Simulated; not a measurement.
# SrO6B2Ge, a composed functional: a self-consistent calculation at fixed positions

Program: an electronic-structure code (development build), plane waves with its own PAW datasets. The cell is a known structure type with other elements put in, then strained and with its atoms displaced. It was generated, and needn't be a real material.

## Input

Lengths are in Å, energies in eV and positions fractional. Keys for the starting density, mixing and convergence are left out.

```yaml
crystal:
  lattice:
    - [2.408563, 4.103399, -0.018362]
    - [-2.477555, 4.143232, -0.040859]
    - [-2.429108, 1.355674, 5.442903]
  atoms:
    - { symbol: Sr, position: [0.031364, 0.969411, 0.998508] }
    - { symbol: O, position: [0.430966, 0.247513, 0.724551] }
    - { symbol: O, position: [0.350792, 0.666033, 0.784893] }
    - { symbol: O, position: [0.951476, 0.615936, 0.747876] }
    - { symbol: O, position: [0.546241, 0.789287, 0.246858] }
    - { symbol: O, position: [0.740265, 0.242436, 0.28076] }
    - { symbol: O, position: [0.063161, 0.38482, 0.27091] }
    - { symbol: B, position: [0.260213, 0.461474, 0.785773] }
    - { symbol: B, position: [0.751142, 0.494431, 0.252897] }
    - { symbol: Ge, position: [0.515136, 0.990286, 0.524559] }
kpoints:
  mp_grid: { grid: [5, 5, 4], shift: [0.5, 0.5, 0.5] }
magnetization:
  spin_polarized: false
scf:
  occupations: { method: gaussian, width: 0.0648 }
  lower_state_search: "off"
hamiltonian:
  pseudopotentials: { kind: paw }
  xc:
    exchange: { pbe: { weight: 1.0, kappa: 0.573, mu: 0.1107 } }
    correlation: lda
basis:
  ecutwfc: 420
```

## Result

- Free energy: -11500.7959 eV per cell, -1150.0796 eV per atom (its zero depends on the PAW datasets)
- Energy extrapolated to zero smearing: -11500.7959 eV per cell
- Valence electrons: 66
- k-points at the start of the run: 50
- Spin: not polarised

Electrons near each atom are the smooth valence density's integral over a sphere (radii in Å: Sr 1.40, O 0.95, B 1.15, Ge 1.40). The spheres may overlap, only waves up to 11 Å⁻¹ are summed, and the values aren't ionic charges.

| Atom | Electrons |
|---|---|
| Sr 1 | 8.10 |
| O 2 | 6.10 |
| O 3 | 6.01 |
| O 4 | 6.02 |
| O 5 | 5.96 |
| O 6 | 6.03 |
| O 7 | 5.93 |
| B 8 | 7.66 |
| B 9 | 7.22 |
| Ge 10 | 12.93 |

Long-wave Fourier components of the smooth valence density, as its integral over the cell times exp(-iG·r), in electrons:

| h k l | d, Å | Re | Im |
|---|---|---|---|
| 0 0 1 | 5.463 | -5.28 | 1.77 |
| 0 1 1 | 4.084 | -11.0 | 1.53 |
| 1 0 0 | 4.045 | -8.13 | -0.36 |
| 1 1 0 | 4.011 | -9.05 | 1.02 |
| 0 1 0 | 3.785 | 4.48 | 0.58 |
| 1 0 -1 | 3.718 | 3.31 | 0.02 |
| 1 1 1 | 3.662 | 2.58 | -2.16 |
| 1 1 -1 | 2.927 | 27.2 | 0.29 |
| 1 0 1 | 2.925 | 23.2 | -6.41 |
| 0 1 2 | 2.922 | 22.7 | -2.88 |
| 0 0 2 | 2.732 | -13.9 | 0.81 |
| 0 1 -1 | 2.611 | -0.15 | 4.60 |
| 1 0 -2 | 2.577 | -2.43 | -3.80 |
| 1 1 2 | 2.548 | 0.63 | 5.51 |

This state isn't known to be the ground state.
